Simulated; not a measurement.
# CH2, r2SCAN: a self-consistent calculation at fixed positions

Program: an electronic-structure code (development build), plane waves with its own PAW datasets. The cell is a known structure type with other elements put in, at an estimated volume. It was generated, and needn't be a real material.

## Input

Lengths are in Å, energies in eV and positions fractional. Keys for the starting density, mixing and convergence are left out.

```yaml
crystal:
  lattice:
    - [0.0, 2.1712, 2.1712]
    - [2.1712, 0.0, 2.1712]
    - [2.1712, 2.1712, 0.0]
  atoms:
    - { symbol: C, position: [0.0, 0.0, 0.0] }
    - { symbol: H, position: [0.25, 0.25, 0.25] }
    - { symbol: H, position: [0.75, 0.75, 0.75] }
kpoints:
  mp_grid: { grid: [7, 7, 7], shift: [0.0, 0.0, 0.0] }
magnetization:
  spin_polarized: false
scf:
  occupations: { method: fermi_dirac }
  lower_state_search: "off"
hamiltonian:
  pseudopotentials: { kind: paw }
  xc: r2scan
basis:
  ecutwfc: 500
```

## Result

- Free energy: -276.6392 eV per cell, -92.2131 eV per atom (its zero depends on the PAW datasets)
- Energy extrapolated to zero smearing: -276.6223 eV per cell
- Valence electrons: 6
- k-points at the start of the run: 20
- Spin: not polarised

Electrons near each atom are the smooth valence density's integral over a sphere (radii in Å: C 1.06, H 0.66). The spheres may overlap, only waves up to 11 Å⁻¹ are summed, and the values aren't ionic charges.

| Atom | Electrons |
|---|---|
| C 1 | 3.12 |
| H 2 | 0.48 |
| H 3 | 0.48 |

Long-wave Fourier components of the smooth valence density, as the integral over the cell of the density times exp(-iG·r), in electrons:

| h k l | d, Å | Re | Im |
|---|---|---|---|
| 0 0 1 | 2.507 | 1.66 | 0.00 |
| 0 1 0 | 2.507 | 1.66 | 0.00 |
| 1 0 0 | 2.507 | 1.66 | 0.00 |
| 1 1 1 | 2.507 | 1.66 | 0.00 |
| 0 1 1 | 2.171 | 0.51 | 0.00 |
| 1 0 1 | 2.171 | 0.51 | 0.00 |
| 1 1 0 | 2.171 | 0.51 | 0.00 |
| 1 2 1 | 1.535 | 0.79 | 0.00 |
| 2 1 1 | 1.535 | 0.79 | 0.00 |
| 0 1 -1 | 1.535 | 0.79 | 0.00 |
| 1 0 -1 | 1.535 | 0.79 | 0.00 |
| 1 1 2 | 1.535 | 0.79 | 0.00 |
| 1 -1 0 | 1.535 | 0.79 | 0.00 |
| 0 1 2 | 1.309 | 0.19 | 0.00 |

This state isn't known to be the ground state.
